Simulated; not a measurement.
# In2Fe2O6, r2SCAN: a self-consistent calculation at fixed positions

Program: an electronic-structure code (development build), plane waves with its own PAW datasets. The cell is a known structure type with other elements put in, at an estimated volume. It was generated, and needn't be a real material.

## Input

Lengths are in Å, energies in eV and positions fractional. Keys for the starting density, mixing and convergence are left out.

```yaml
crystal:
  lattice:
    - [3.74527295, 3.74527295, 0.0]
    - [0.0, 3.74527295, 3.74527295]
    - [3.74527295, 0.0, 3.74527295]
  atoms:
    - { symbol: In, position: [0.0, 0.0, 0.0] }
    - { symbol: In, position: [0.5, 0.5, 0.5] }
    - { symbol: Fe, position: [0.25, 0.25, 0.25] }
    - { symbol: Fe, position: [0.75, 0.75, 0.75] }
    - { symbol: O, position: [0.0, 0.5, 0.0] }
    - { symbol: O, position: [0.5, 0.0, 0.5] }
    - { symbol: O, position: [0.0, 0.0, 0.5] }
    - { symbol: O, position: [0.5, 0.5, 0.0] }
    - { symbol: O, position: [0.0, 0.5, 0.5] }
    - { symbol: O, position: [0.5, 0.0, 0.0] }
kpoints:
  mp_grid: { grid: [4, 4, 4], shift: [0.0, 0.0, 0.0] }
magnetization:
  spin_polarized: true
scf:
  occupations: { method: tetrahedron }
hamiltonian:
  pseudopotentials: { kind: paw }
  xc: r2scan
basis:
  ecutwfc: 500
```

## Result

- Free energy: -23603.2078 eV per cell, -2360.3208 eV per atom (its zero depends on the PAW datasets)
- Valence electrons: 94
- k-points at the start of the run: 36 (the crystal's symmetry wasn't imposed)
- Spin: collinear
- Total spin moment of the cell: about 6.8 μB

Electrons near each atom are the smooth valence density's integral over a sphere (radii in Å: In 1.40, Fe 1.40, O 0.95). The spheres may overlap, only waves up to 11 Å⁻¹ are summed, and the values aren't ionic charges. The spin moments are the program's own, from other spheres that don't overlap.

| Atom | Electrons | Spin moment, μB |
|---|---|---|
| In 1 | 11.09 | -0.06 |
| In 2 | 11.09 | -0.06 |
| Fe 3 | 17.18 | 2.92 |
| Fe 4 | 17.18 | 2.92 |
| O 5 | 5.73 | 0.09 |
| O 6 | 5.73 | 0.09 |
| O 7 | 5.73 | 0.09 |
| O 8 | 5.73 | 0.09 |
| O 9 | 5.73 | 0.09 |
| O 10 | 5.73 | 0.09 |

Long-wave Fourier components of the smooth valence density, as its integral over the cell times exp(-iG·r), in electrons:

| h k l | d, Å | Re | Im |
|---|---|---|---|
| 1 0 1 | 3.745 | -17.3 | 0.00 |
| 0 1 1 | 3.745 | -17.3 | 0.00 |
| 1 1 0 | 3.745 | -17.3 | 0.00 |
| 2 1 1 | 2.648 | 25.9 | 0.00 |
| 1 1 2 | 2.648 | 25.9 | 0.00 |
| 1 2 1 | 2.648 | 25.9 | 0.00 |
| 1 -1 0 | 2.648 | 25.9 | 0.00 |
| 0 1 -1 | 2.648 | 25.9 | 0.00 |
| 1 0 -1 | 2.648 | 25.9 | 0.00 |
| 2 0 0 | 2.162 | 12.9 | 0.00 |
| 2 2 2 | 2.162 | 12.9 | 0.00 |
| 0 0 2 | 2.162 | 12.9 | 0.00 |
| 0 2 0 | 2.162 | 12.9 | 0.00 |
| 2 0 2 | 1.873 | 40.8 | 0.00 |

This state isn't known to be the ground state.
